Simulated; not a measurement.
# BaTiO3, a composed functional: a self-consistent calculation at fixed positions

Program: an electronic-structure code (development build), plane waves with its own PAW datasets. The cell matches entry 1513252 of the Crystallography Open Database, at 0.989 times its volume per atom.

## Input

Lengths are in Å, energies in eV and positions fractional. Keys for the starting density, mixing and convergence are left out.

```yaml
crystal:
  lattice:
    - [3.97542859, 0.0, 0.0]
    - [0.0, 3.97542859, 0.0]
    - [0.0, 0.0, 4.0259371]
  atoms:
    - { symbol: Ba, position: [0.0, 0.0, 0.0] }
    - { symbol: Ti, position: [0.5, 0.5, 0.476] }
    - { symbol: O, position: [0.5, 0.5, 0.043] }
    - { symbol: O, position: [0.0, 0.5, 0.533] }
    - { symbol: O, position: [0.5, 0.0, 0.533] }
kpoints:
  mp_grid: { grid: [2, 2, 2], shift: [0, 0, 0] }
magnetization:
  spin_polarized: false
scf:
  occupations: { method: fermi_dirac }
hamiltonian:
  pseudopotentials: { kind: paw }
  xc:
    exchange: pbe
    correlation: pbe
    exx: { coeff: 0.442, omega: 0.303 }
basis:
  ecutwfc: 420
```

## Result

The hybrid ran on the mesh above. Its free energy and density were then corrected to a 5×5×5 mesh, by adding the change that a PBE run showed between the two meshes.

- Free energy: -10166.6182 eV per cell, -2033.3236 eV per atom (its zero depends on the PAW datasets)
- Valence electrons: 40
- k-points at the start of the run: 6
- Spin: not polarised

Electrons near each atom are the smooth valence density's integral over a sphere (radii in Å: Ba 1.40, Ti 1.40, O 0.95). The spheres may overlap, only waves up to 11 Å⁻¹ are summed, and the values aren't ionic charges.

| Atom | Electrons |
|---|---|
| Ba 1 | 7.43 |
| Ti 2 | 11.92 |
| O 3 | 5.83 |
| O 4 | 5.79 |
| O 5 | 5.79 |

Long-wave Fourier components of the smooth valence density, as its integral over the cell times exp(-iG·r), in electrons:

| h k l | d, Å | Re | Im |
|---|---|---|---|
| 0 0 1 | 4.026 | -8.40 | -0.56 |
| 0 1 0 | 3.975 | -8.44 | 0.00 |
| 1 0 0 | 3.975 | -8.44 | 0.00 |
| 0 1 1 | 2.829 | 5.47 | 2.23 |
| 0 1 -1 | 2.829 | 5.47 | -2.23 |
| 1 0 1 | 2.829 | 5.47 | 2.23 |
| 1 0 -1 | 2.829 | 5.47 | -2.23 |
| 1 1 0 | 2.811 | 5.29 | 0.00 |
| 1 -1 0 | 2.811 | 5.29 | 0.00 |
| 1 1 1 | 2.305 | 6.97 | -3.37 |
| 1 1 -1 | 2.305 | 6.97 | 3.37 |
| 1 -1 1 | 2.305 | 6.97 | -3.37 |
| 1 -1 -1 | 2.305 | 6.97 | 3.37 |
| 0 0 2 | 2.013 | 13.7 | -2.73 |

This state isn't known to be the ground state.
